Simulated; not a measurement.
# P2Pd2Sr, r2SCAN: a self-consistent calculation at fixed positions

Program: an electronic-structure code (development build), plane waves with its own PAW datasets. The cell matches entry 1538576 of the Crystallography Open Database, at 0.991 times its volume per atom.

## Input

Lengths are in Å, energies in eV and positions fractional. Keys for the starting density, mixing and convergence are left out.

```yaml
crystal:
  lattice:
    - [0.0, 4.228862, 0.0]
    - [4.228862, 0.0, 0.0]
    - [2.114431, 2.114431, -4.845592]
  atoms:
    - { symbol: P, position: [0.386, 0.386, 0.228] }
    - { symbol: P, position: [0.614, 0.614, 0.772] }
    - { symbol: Pd, position: [0.75, 0.25, 0.5] }
    - { symbol: Pd, position: [0.25, 0.75, 0.5] }
    - { symbol: Sr, position: [0.0, 0.0, 0.0] }
kpoints:
  mp_grid: { grid: [5, 5, 4], shift: [0.0, 0.0, 0.0] }
magnetization:
  spin_polarized: false
scf:
  occupations: { method: methfessel_paxton, width: 0.0727 }
  lower_state_search: "off"
hamiltonian:
  pseudopotentials: { kind: paw }
  xc: r2scan
basis:
  ecutwfc: 500
```

## Result

- Free energy: -19049.4451 eV per cell, -3809.8890 eV per atom (its zero depends on the PAW datasets)
- Energy extrapolated to zero smearing: -19049.4451 eV per cell
- Valence electrons: 56
- k-points at the start of the run: 33
- Spin: not polarised

Electrons near each atom are the smooth valence density's integral over a sphere (radii in Å: P 1.39, Pd 1.40, Sr 1.40). The spheres may overlap, only waves up to 11 Å⁻¹ are summed, and the values aren't ionic charges.

| Atom | Electrons |
|---|---|
| P 1 | 4.85 |
| P 2 | 4.85 |
| Pd 3 | 17.50 |
| Pd 4 | 17.50 |
| Sr 5 | 8.13 |

Long-wave Fourier components of the smooth valence density, as its integral over the cell times exp(-iG·r), in electrons:

| h k l | d, Å | Re | Im |
|---|---|---|---|
| 0 0 1 | 4.846 | -22.2 | 0.00 |
| 0 1 0 | 3.876 | 1.91 | 0.00 |
| 0 1 1 | 3.876 | 1.92 | 0.00 |
| 1 0 0 | 3.876 | 1.91 | 0.00 |
| 1 0 1 | 3.876 | 1.92 | 0.00 |
| 1 1 1 | 2.990 | -15.3 | 0.00 |
| 1 -1 0 | 2.990 | -15.3 | 0.00 |
| 0 1 2 | 2.567 | 4.97 | 0.00 |
| 0 1 -1 | 2.567 | 4.97 | 0.00 |
| 1 0 2 | 2.567 | 4.97 | 0.00 |
| 1 0 -1 | 2.567 | 4.97 | 0.00 |
| 1 1 0 | 2.545 | 24.2 | 0.00 |
| 1 1 2 | 2.545 | 24.2 | 0.00 |
| 1 -1 1 | 2.545 | 24.1 | 0.00 |

This state isn't known to be the ground state.
